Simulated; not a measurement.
# ZnTm, a composed functional +U: a self-consistent calculation at fixed positions

Program: an electronic-structure code (development build), plane waves with its own PAW datasets. The cell matches entry 1539463 of the Crystallography Open Database, at 0.996 times its volume per atom.

## Input

Lengths are in Å, energies in eV and positions fractional. Keys for the starting density, mixing and convergence are left out.

```yaml
crystal:
  lattice:
    - [3.508885, 0.0, 0.0]
    - [0.0, 3.508885, 0.0]
    - [0.0, 0.0, 3.508885]
  atoms:
    - { symbol: Zn, position: [0.5, 0.5, 0.5] }
    - { symbol: Tm, position: [0.0, 0.0, 0.0] }
kpoints:
  mp_grid: { grid: [5, 5, 5], shift: [0.0, 0.0, 0.0] }
magnetization:
  spin_polarized: false
scf:
  occupations: { method: gaussian, width: 0.0252 }
hamiltonian:
  pseudopotentials: { kind: paw }
  xc: { exchange: { rpw86: 0.44, rpbe: 0.56 }, correlation: pbe }
  hubbard: { projectors: atomic, sites: [{ species: Tm, l: f, u_eff: 4.41 }] }
basis:
  ecutwfc: 420
```

## Result

- Free energy: -16281.9579 eV per cell, -8140.9789 eV per atom (its zero depends on the PAW datasets)
- Energy extrapolated to zero smearing: -16281.9563 eV per cell
- Valence electrons: 35
- k-points at the start of the run: 63 (the crystal's symmetry wasn't imposed)
- Spin: not polarised

Electrons near each atom are the smooth valence density's integral over a sphere (radii in Å: Zn 1.40, Tm 1.40). The spheres may overlap, only waves up to 11 Å⁻¹ are summed, and the values aren't ionic charges.

| Atom | Electrons |
|---|---|
| Zn 1 | 11.18 |
| Tm 2 | 20.85 |

Eigenvalues of the Hubbard occupation matrices (for one spin):

- Tm 2 4f: 0.42 0.99 0.99 0.99 0.99 1.00 1.00

Long-wave Fourier components of the smooth valence density, as its integral over the cell times exp(-iG·r), in electrons:

| h k l | d, Å | Re | Im |
|---|---|---|---|
| 0 0 1 | 3.509 | 7.95 | 0.00 |
| 0 1 0 | 3.509 | 7.95 | 0.00 |
| 1 0 0 | 3.509 | 7.97 | 0.00 |
| 0 1 1 | 2.481 | 21.5 | 0.00 |
| 0 1 -1 | 2.481 | 21.5 | 0.00 |
| 1 0 1 | 2.481 | 21.5 | 0.00 |
| 1 0 -1 | 2.481 | 21.5 | 0.00 |
| 1 1 0 | 2.481 | 21.5 | 0.00 |
| 1 -1 0 | 2.481 | 21.5 | 0.00 |
| 1 1 1 | 2.026 | 5.53 | 0.00 |
| 1 1 -1 | 2.026 | 5.53 | 0.00 |
| 1 -1 1 | 2.026 | 5.53 | 0.00 |
| 1 -1 -1 | 2.026 | 5.53 | 0.00 |
| 0 0 2 | 1.754 | 15.8 | 0.00 |

This state isn't known to be the ground state.
